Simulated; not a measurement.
# S4N4C4W2, r2SCAN: a self-consistent calculation at fixed positions

Program: an electronic-structure code (development build), plane waves with its own PAW datasets. The cell is a known structure type with other elements put in, at an estimated volume. It was generated, and needn't be a real material.

## Input

Lengths are in Å, energies in eV and positions fractional. Keys for the starting density, mixing and convergence are left out.

```yaml
crystal:
  lattice:
    - [4.70915335, 3.14563803, 0.0]
    - [4.70915335, -3.14563803, 0.0]
    - [0.1103228, 0.0, -7.7082719]
  atoms:
    - { symbol: S, position: [0.7378, 0.8571, 0.32446] }
    - { symbol: S, position: [0.1429, 0.2622, 0.17554] }
    - { symbol: S, position: [0.2622, 0.1429, 0.67554] }
    - { symbol: S, position: [0.8571, 0.7378, 0.82446] }
    - { symbol: "N", position: [0.7714, 0.3418, 0.5504] }
    - { symbol: "N", position: [0.6582, 0.2286, 0.9496] }
    - { symbol: "N", position: [0.2286, 0.6582, 0.4496] }
    - { symbol: "N", position: [0.3418, 0.7714, 0.0504] }
    - { symbol: C, position: [0.9764, 0.256, 0.6015] }
    - { symbol: C, position: [0.744, 0.0236, 0.8985] }
    - { symbol: C, position: [0.0236, 0.744, 0.3985] }
    - { symbol: C, position: [0.256, 0.9764, 0.1015] }
    - { symbol: W, position: [0.59235, 0.40765, 0.25] }
    - { symbol: W, position: [0.40765, 0.59235, 0.75] }
kpoints:
  mp_grid: { grid: [4, 4, 3], shift: [0.0, 0.0, 0.0] }
magnetization:
  spin_polarized: false
scf:
  occupations: { method: fermi_dirac }
  lower_state_search: "off"
hamiltonian:
  pseudopotentials: { kind: paw }
  xc: r2scan
basis:
  ecutwfc: 500
```

## Result

- Free energy: -26950.2005 eV per cell, -1925.0143 eV per atom (its zero depends on the PAW datasets)
- Energy extrapolated to zero smearing: -26950.0302 eV per cell
- Valence electrons: 88
- k-points at the start of the run: 17
- Spin: not polarised

Electrons near each atom are the smooth valence density's integral over a sphere (radii in Å: S 1.32, N 1.02, C 1.06, W 1.40). The spheres may overlap, only waves up to 11 Å⁻¹ are summed, and the values aren't ionic charges.

| Atom | Electrons |
|---|---|
| S 1 | 5.68 |
| S 2 | 5.68 |
| S 3 | 5.68 |
| S 4 | 5.68 |
| N 5 | 5.41 |
| N 6 | 5.41 |
| N 7 | 5.41 |
| N 8 | 5.41 |
| C 9 | 5.01 |
| C 10 | 5.01 |
| C 11 | 5.01 |
| C 12 | 5.01 |
| W 13 | 11.81 |
| W 14 | 11.81 |

Long-wave Fourier components of the smooth valence density, as its integral over the cell times exp(-iG·r), in electrons:

| h k l | d, Å | Re | Im |
|---|---|---|---|
| 0 1 0 | 5.231 | -10.8 | 0.00 |
| 1 0 0 | 5.231 | -10.8 | 0.00 |
| 1 1 0 | 4.709 | 20.9 | 0.00 |
| 0 1 1 | 4.345 | 3.87 | 0.00 |
| 1 0 1 | 4.345 | -3.87 | 0.00 |
| 0 1 -1 | 4.313 | 11.2 | 0.00 |
| 1 0 -1 | 4.313 | -11.2 | 0.00 |
| 0 0 2 | 3.854 | -10.7 | 0.00 |
| 1 -1 0 | 3.146 | 0.10 | 0.00 |
| 0 1 2 | 3.115 | -1.07 | 0.00 |
| 1 0 2 | 3.115 | -1.07 | 0.00 |
| 0 1 -2 | 3.091 | 20.4 | 0.00 |
| 1 0 -2 | 3.091 | 20.4 | 0.00 |
| 1 1 2 | 3.004 | -19.5 | 0.00 |

This state isn't known to be the ground state.
